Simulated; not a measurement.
# Ni4Si2O8, PBE +U: a self-consistent calculation at fixed positions

Program: an electronic-structure code (development build), plane waves with its own PAW datasets. The cell matches entry 9005831 of the Crystallography Open Database, at 1.040 times its volume per atom.

## Input

Lengths are in Å, energies in eV and positions fractional. Keys for the starting density, mixing and convergence are left out.

```yaml
crystal:
  lattice:
    - [0.0, 4.09549653, 4.09549653]
    - [4.09549653, 0.0, 4.09549653]
    - [4.09549653, 4.09549653, 0.0]
  atoms:
    - { symbol: Ni, position: [0.625, 0.625, 0.625] }
    - { symbol: Ni, position: [0.125, 0.625, 0.625] }
    - { symbol: Ni, position: [0.625, 0.625, 0.125] }
    - { symbol: Ni, position: [0.625, 0.125, 0.625] }
    - { symbol: Si, position: [0.0, 0.0, 0.0] }
    - { symbol: Si, position: [0.25, 0.25, 0.25] }
    - { symbol: O, position: [0.3675, 0.3675, 0.3675] }
    - { symbol: O, position: [0.3525, 0.8825, 0.8825] }
    - { symbol: O, position: [0.3675, 0.3675, 0.8975] }
    - { symbol: O, position: [0.8825, 0.3525, 0.8825] }
    - { symbol: O, position: [0.8975, 0.3675, 0.3675] }
    - { symbol: O, position: [0.8825, 0.8825, 0.8825] }
    - { symbol: O, position: [0.3675, 0.8975, 0.3675] }
    - { symbol: O, position: [0.8825, 0.8825, 0.3525] }
kpoints:
  mp_grid: { grid: [4, 4, 4], shift: [0.0, 0.0, 0.0] }
magnetization:
  spin_polarized: true
scf:
  occupations: { method: cold, width: 0.0393 }
hamiltonian:
  pseudopotentials: { kind: paw }
  xc: pbe
  hubbard:
    projectors: all-electron-ortho-atomic
    sites:
      - { species: Ni, l: d, u_eff: 1.59 }
      - { species: O, l: p, u_eff: 2.44 }
basis:
  ecutwfc: 420
```

## Result

- Free energy: -29163.2330 eV per cell, -2083.0881 eV per atom (its zero depends on the PAW datasets)
- Energy extrapolated to zero smearing: -29163.2330 eV per cell
- Valence electrons: 128
- k-points at the start of the run: 36 (the crystal's symmetry wasn't imposed)
- Spin: collinear
- Total spin moment of the cell: about 8.0 μB

Electrons near each atom are the smooth valence density's integral over a sphere (radii in Å: Ni 1.38, Si 1.40, O 0.95). The spheres may overlap, only waves up to 11 Å⁻¹ are summed, and the values aren't ionic charges. The spin moments are the program's own, from other spheres that don't overlap.

| Atom | Electrons | Spin moment, μB |
|---|---|---|
| Ni 1 | 17.46 | 1.66 |
| Ni 2 | 17.46 | 1.66 |
| Ni 3 | 17.46 | 1.66 |
| Ni 4 | 17.46 | 1.66 |
| Si 5 | 6.54 | 0.01 |
| Si 6 | 6.54 | 0.01 |
| O 7 | 5.83 | 0.13 |
| O 8 | 5.83 | 0.13 |
| O 9 | 5.83 | 0.13 |
| O 10 | 5.83 | 0.13 |
| O 11 | 5.83 | 0.13 |
| O 12 | 5.83 | 0.13 |
| O 13 | 5.83 | 0.13 |
| O 14 | 5.83 | 0.13 |

Long-wave Fourier components of the smooth valence density, as its integral over the cell times exp(-iG·r), in electrons:

| h k l | d, Å | Re | Im |
|---|---|---|---|
| 0 0 1 | 4.729 | -17.9 | 17.9 |
| 0 1 0 | 4.729 | -17.9 | 17.9 |
| 1 0 0 | 4.729 | -17.9 | 17.9 |
| 1 1 1 | 4.729 | -17.9 | -17.9 |
| 0 1 -1 | 2.896 | 1.82 | 0.00 |
| 1 0 -1 | 2.896 | 1.82 | 0.00 |
| 1 1 2 | 2.896 | 1.82 | 0.00 |
| 1 -1 0 | 2.896 | 1.82 | 0.00 |
| 1 2 1 | 2.896 | 1.82 | 0.00 |
| 2 1 1 | 2.896 | 1.82 | 0.00 |
| 0 1 2 | 2.470 | 18.2 | 18.2 |
| 0 2 1 | 2.470 | 18.2 | 18.2 |
| 1 0 2 | 2.470 | 18.2 | 18.2 |
| 1 1 -1 | 2.470 | 18.2 | -18.2 |

This state isn't known to be the ground state.
